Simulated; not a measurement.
# Zn2F12InSn, PBE: a self-consistent calculation at fixed positions

Program: an electronic-structure code (development build), plane waves with its own PAW datasets. The cell is a crystal's, with a point defect. It was generated, and needn't be a real material.

## Input

Lengths are in Å, energies in eV and positions fractional. Keys for the starting density, mixing and convergence are left out.

```yaml
crystal:
  lattice:
    - [7.821763, 4.502508, -0.005089]
    - [-2.595285, 4.481776, -0.002006]
    - [-2.602629, 1.487642, 4.594698]
  atoms:
    - { symbol: Zn, position: [0.242667, 0.254414, 0.493904] }
    - { symbol: Zn, position: [0.755507, 0.751638, 0.502275] }
    - { symbol: F, position: [0.213457, 0.771375, 0.249059] }
    - { symbol: F, position: [0.71179, 0.273415, 0.268672] }
    - { symbol: F, position: [0.012895, 0.197191, 0.241377] }
    - { symbol: F, position: [0.514061, 0.661082, 0.258342] }
    - { symbol: F, position: [0.399341, 0.175964, 0.241281] }
    - { symbol: F, position: [0.899402, 0.679538, 0.251942] }
    - { symbol: F, position: [0.284214, 0.732432, 0.754088] }
    - { symbol: F, position: [0.784673, 0.227655, 0.75103] }
    - { symbol: F, position: [0.495719, 0.314713, 0.755116] }
    - { symbol: F, position: [0.998203, 0.813985, 0.750841] }
    - { symbol: F, position: [0.096985, 0.330435, 0.757637] }
    - { symbol: F, position: [0.599271, 0.838678, 0.754613] }
    - { symbol: In, position: [0.999664, 0.000172, 0.988124] }
    - { symbol: Sn, position: [0.492167, 0.488031, 0.004493] }
kpoints:
  mp_grid: { grid: [2, 4, 4], shift: [0.5, 0.0, 0.0] }
magnetization:
  spin_polarized: false
scf:
  occupations: { method: fermi_dirac }
  lower_state_search: "off"
hamiltonian:
  pseudopotentials: { kind: paw }
  xc: pbe
basis:
  ecutwfc: 420
```

## Result

- Free energy: -27957.9804 eV per cell, -1747.3738 eV per atom (its zero depends on the PAW datasets)
- Energy extrapolated to zero smearing: -27957.8235 eV per cell
- Valence electrons: 135
- k-points at the start of the run: 16
- Spin: not polarised

Electrons near each atom are the smooth valence density's integral over a sphere (radii in Å: Zn 1.40, F 0.96, In 1.40, Sn 1.40). The spheres may overlap, only waves up to 11 Å⁻¹ are summed, and the values aren't ionic charges.

| Atom | Electrons |
|---|---|
| Zn 1 | 10.51 |
| Zn 2 | 10.50 |
| F 3 | 6.65 |
| F 4 | 6.65 |
| F 5 | 6.64 |
| F 6 | 6.70 |
| F 7 | 6.72 |
| F 8 | 6.64 |
| F 9 | 6.68 |
| F 10 | 6.64 |
| F 11 | 6.69 |
| F 12 | 6.67 |
| F 13 | 6.66 |
| F 14 | 6.63 |
| In 15 | 12.15 |
| Sn 16 | 12.89 |

Long-wave Fourier components of the smooth valence density, as its integral over the cell times exp(-iG·r), in electrons:

| h k l | d, Å | Re | Im |
|---|---|---|---|
| 1 0 0 | 8.574 | 0.10 | -0.58 |
| 1 0 -1 | 4.708 | -0.52 | -2.90 |
| 0 0 1 | 4.595 | 1.06 | 0.23 |
| 0 1 0 | 4.513 | -1.61 | -1.41 |
| 0 1 1 | 4.510 | -0.89 | 1.56 |
| 2 0 0 | 4.287 | 10.6 | -1.14 |
| 1 -1 -1 | 4.275 | 12.3 | 1.96 |
| 1 1 0 | 4.268 | 11.8 | 2.17 |
| 2 0 -1 | 3.777 | 27.2 | 0.45 |
| 1 -1 0 | 3.766 | 27.8 | -0.64 |
| 1 1 1 | 3.758 | 25.4 | 1.55 |
| 1 0 1 | 3.608 | -1.42 | -0.62 |
| 2 -1 -1 | 3.381 | -3.09 | -0.03 |
| 2 1 0 | 3.373 | -3.01 | -2.16 |

This state isn't known to be the ground state.
